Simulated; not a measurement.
# Cl7Cu2Rb4, PBE: a self-consistent calculation at fixed positions

Program: an electronic-structure code (development build), plane waves with its own PAW datasets. The cell is a crystal's, with a point defect. It was generated, and needn't be a real material.

## Input

Lengths are in Å, energies in eV and positions fractional. Keys for the starting density, mixing and convergence are left out.

```yaml
crystal:
  lattice:
    - [-0.091819, 6.892889, -0.08311]
    - [7.603314, -3.545535, 0.002234]
    - [0.036384, 0.082994, -7.18716]
  atoms:
    - { symbol: Cl, position: [0.151278, 0.287191, 0.003904] }
    - { symbol: Cl, position: [0.847615, 0.70099, 0.008648] }
    - { symbol: Cl, position: [0.642727, 0.299775, 0.507691] }
    - { symbol: Cl, position: [0.220304, 0.993599, 0.761074] }
    - { symbol: Cl, position: [0.255983, 0.995553, 0.268298] }
    - { symbol: Cl, position: [0.772408, 0.00271, 0.230035] }
    - { symbol: Cl, position: [0.724133, 0.993135, 0.733721] }
    - { symbol: Cu, position: [0.996132, 0.993468, 0.005724] }
    - { symbol: Cu, position: [0.517669, 0.000236, 0.511257] }
    - { symbol: Rb, position: [0.366268, 0.711754, 0.993652] }
    - { symbol: Rb, position: [0.144552, 0.289347, 0.496886] }
    - { symbol: Rb, position: [0.623804, 0.282777, 0.009336] }
    - { symbol: Rb, position: [0.85959, 0.720668, 0.501135] }
kpoints:
  mp_grid: { grid: [3, 3, 3], shift: [0.0, 0.0, 0.0] }
magnetization:
  spin_polarized: false
scf:
  occupations: { method: fermi_dirac }
  lower_state_search: "off"
hamiltonian:
  pseudopotentials: { kind: paw }
  xc: pbe
basis:
  ecutwfc: 420
```

## Result

- Free energy: -33893.0101 eV per cell, -2607.1546 eV per atom (its zero depends on the PAW datasets)
- Energy extrapolated to zero smearing: -33892.9442 eV per cell
- Valence electrons: 123
- k-points at the start of the run: 14
- Spin: not polarised

Electrons near each atom are the smooth valence density's integral over a sphere (radii in Å: Cl 1.28, Cu 1.40, Rb 1.40). The spheres may overlap, only waves up to 11 Å⁻¹ are summed, and the values aren't ionic charges.

| Atom | Electrons |
|---|---|
| Cl 1 | 6.28 |
| Cl 2 | 6.28 |
| Cl 3 | 6.27 |
| Cl 4 | 6.26 |
| Cl 5 | 6.24 |
| Cl 6 | 6.28 |
| Cl 7 | 6.29 |
| Cu 8 | 18.80 |
| Cu 9 | 18.48 |
| Rb 10 | 7.46 |
| Rb 11 | 7.45 |
| Rb 12 | 7.47 |
| Rb 13 | 7.46 |

Long-wave Fourier components of the smooth valence density, as its integral over the cell times exp(-iG·r), in electrons:

| h k l | d, Å | Re | Im |
|---|---|---|---|
| 0 1 0 | 7.555 | 49.6 | -4.96 |
| 0 0 1 | 7.185 | 6.24 | 0.23 |
| 1 -1 0 | 6.333 | 6.02 | -3.91 |
| 1 0 0 | 6.207 | 3.13 | 6.86 |
| 0 1 1 | 5.235 | -2.42 | 6.63 |
| 0 1 -1 | 5.179 | -0.87 | 5.20 |
| 1 -1 1 | 4.792 | 28.1 | 0.09 |
| 1 0 1 | 4.758 | 26.8 | -8.17 |
| 1 -1 -1 | 4.710 | 29.0 | 4.74 |
| 1 0 -1 | 4.638 | 26.6 | -2.96 |
| 1 -2 0 | 4.119 | -3.66 | -0.34 |
| 1 1 0 | 4.016 | -4.28 | 4.98 |
| 0 2 0 | 3.777 | 18.8 | 4.84 |
| 0 0 2 | 3.593 | 47.2 | -4.88 |

This state isn't known to be the ground state.
